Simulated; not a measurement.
# AgLa, r2SCAN: a self-consistent calculation at fixed positions

Program: an electronic-structure code (development build), plane waves with its own PAW datasets. The cell is a known structure type with other elements put in, then strained and with its atoms displaced. It was generated, and needn't be a real material.

## Input

Lengths are in Å, energies in eV and positions fractional. Keys for the starting density, mixing and convergence are left out.

```yaml
crystal:
  lattice:
    - [3.825137, -0.020853, 0.02777]
    - [-0.020853, 3.78752, -0.02388]
    - [0.02777, -0.02388, 3.72394]
  atoms:
    - { symbol: Ag, position: [0.003143, 0.975024, 0.051406] }
    - { symbol: La, position: [0.471807, 0.489655, 0.525052] }
kpoints:
  mp_grid: { grid: [5, 5, 5], shift: [0.0, 0.5, 0.0] }
magnetization:
  spin_polarized: false
scf:
  occupations: { method: cold, width: 0.087 }
  lower_state_search: "off"
hamiltonian:
  pseudopotentials: { kind: paw }
  xc: r2scan
basis:
  ecutwfc: 500
```

## Result

- Free energy: -13869.0905 eV per cell, -6934.5453 eV per atom (its zero depends on the PAW datasets)
- Energy extrapolated to zero smearing: -13869.0900 eV per cell
- Valence electrons: 30
- k-points at the start of the run: 63
- Spin: not polarised

Electrons near each atom are the smooth valence density's integral over a sphere (radii in Å: Ag 1.40, La 1.40). The spheres may overlap, only waves up to 11 Å⁻¹ are summed, and the values aren't ionic charges.

| Atom | Electrons |
|---|---|
| Ag 1 | 18.15 |
| La 2 | 8.18 |

Long-wave Fourier components of the smooth valence density, as its integral over the cell times exp(-iG·r), in electrons:

| h k l | d, Å | Re | Im |
|---|---|---|---|
| 1 0 0 | 3.825 | 9.20 | -1.29 |
| 0 1 0 | 3.787 | 8.94 | 1.93 |
| 0 0 1 | 3.723 | 8.41 | -3.76 |
| 1 -1 0 | 2.706 | 14.7 | -1.68 |
| 1 0 1 | 2.688 | 14.1 | -3.82 |
| 1 1 0 | 2.677 | 14.5 | 2.33 |
| 0 1 -1 | 2.672 | 13.3 | 6.01 |
| 1 0 -1 | 2.649 | 13.8 | 4.43 |
| 0 1 1 | 2.639 | 14.3 | -2.17 |
| 1 -1 1 | 2.209 | 6.12 | -4.40 |
| 1 1 1 | 2.175 | 7.05 | -1.87 |
| 1 1 -1 | 2.172 | 6.40 | 3.31 |
| 1 -1 -1 | 2.169 | 7.16 | 0.81 |
| 2 0 0 | 1.912 | 8.84 | 0.06 |

This state isn't known to be the ground state.
